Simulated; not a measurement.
# Ti2ZrS6Ni, PBE0: a self-consistent calculation at fixed positions

Program: an electronic-structure code (development build), plane waves with its own PAW datasets. The cell is a crystal's, with a point defect. It was generated, and needn't be a real material.

## Input

Lengths are in Å, energies in eV and positions fractional. Keys for the starting density, mixing and convergence are left out.

```yaml
crystal:
  lattice:
    - [5.904132, 0.011791, 0.052271]
    - [-2.941855, 5.03804, -0.094828]
    - [-2.898347, 1.599065, 5.576068]
  atoms:
    - { symbol: Ti, position: [0.324312, 0.663936, 0.004961] }
    - { symbol: Zr, position: [0.663395, 0.3254, 0.990713] }
    - { symbol: S, position: [0.592059, 0.75715, 0.741597] }
    - { symbol: S, position: [0.248824, 0.075879, 0.741422] }
    - { symbol: S, position: [0.904902, 0.405165, 0.743791] }
    - { symbol: S, position: [0.416846, 0.231473, 0.26148] }
    - { symbol: S, position: [0.761508, 0.911975, 0.270514] }
    - { symbol: S, position: [0.064134, 0.577403, 0.255806] }
    - { symbol: Ti, position: [0.998401, 0.991135, 0.013894] }
    - { symbol: Ni, position: [0.481248, 0.504244, 0.488451] }
kpoints:
  mp_grid: { grid: [2, 2, 2], shift: [0, 0, 0] }
magnetization:
  spin_polarized: false
scf:
  occupations: { method: methfessel_paxton, width: 0.0556 }
hamiltonian:
  pseudopotentials: { kind: paw }
  xc: pbe0
basis:
  ecutwfc: 420
```

## Result

The hybrid ran on the mesh above. Its free energy and density were then corrected to a 4×4×3 mesh, by adding the change that a PBE run showed between the two meshes.

- Free energy: -20451.0714 eV per cell, -2045.1071 eV per atom (its zero depends on the PAW datasets)
- Valence electrons: 90
- k-points at the start of the run: 8
- Spin: not polarised

Electrons near each atom are the smooth valence density's integral over a sphere (radii in Å: Ti 1.40, Zr 1.40, S 1.32, Ni 1.38). The spheres may overlap, only waves up to 11 Å⁻¹ are summed, and the values aren't ionic charges.

| Atom | Electrons |
|---|---|
| Ti 1 | 10.97 |
| Zr 2 | 10.47 |
| S 3 | 5.51 |
| S 4 | 5.54 |
| S 5 | 5.54 |
| S 6 | 5.51 |
| S 7 | 5.51 |
| S 8 | 5.56 |
| Ti 9 | 11.13 |
| Ni 10 | 17.84 |

Long-wave Fourier components of the smooth valence density, as its integral over the cell times exp(-iG·r), in electrons:

| h k l | d, Å | Re | Im |
|---|---|---|---|
| 0 0 1 | 5.623 | 11.3 | -1.78 |
| 1 0 0 | 4.888 | -14.6 | -1.81 |
| 0 1 0 | 4.868 | -14.5 | 1.21 |
| 1 -1 -1 | 4.830 | -16.4 | -0.18 |
| 1 -1 0 | 4.412 | 15.2 | 1.59 |
| 1 0 -1 | 4.364 | 17.1 | 0.89 |
| 0 1 1 | 4.277 | 16.4 | 0.86 |
| 0 1 -1 | 3.279 | 13.9 | 0.41 |
| 1 0 1 | 3.254 | 14.3 | 0.10 |
| 1 -1 -2 | 3.201 | 13.5 | 2.50 |
| 2 -1 -1 | 2.952 | 26.3 | 3.50 |
| 1 1 0 | 2.927 | 25.4 | 2.19 |
| 1 -2 -1 | 2.916 | 25.2 | 1.26 |
| 1 -1 1 | 2.850 | -12.8 | -2.89 |

This state isn't known to be the ground state.
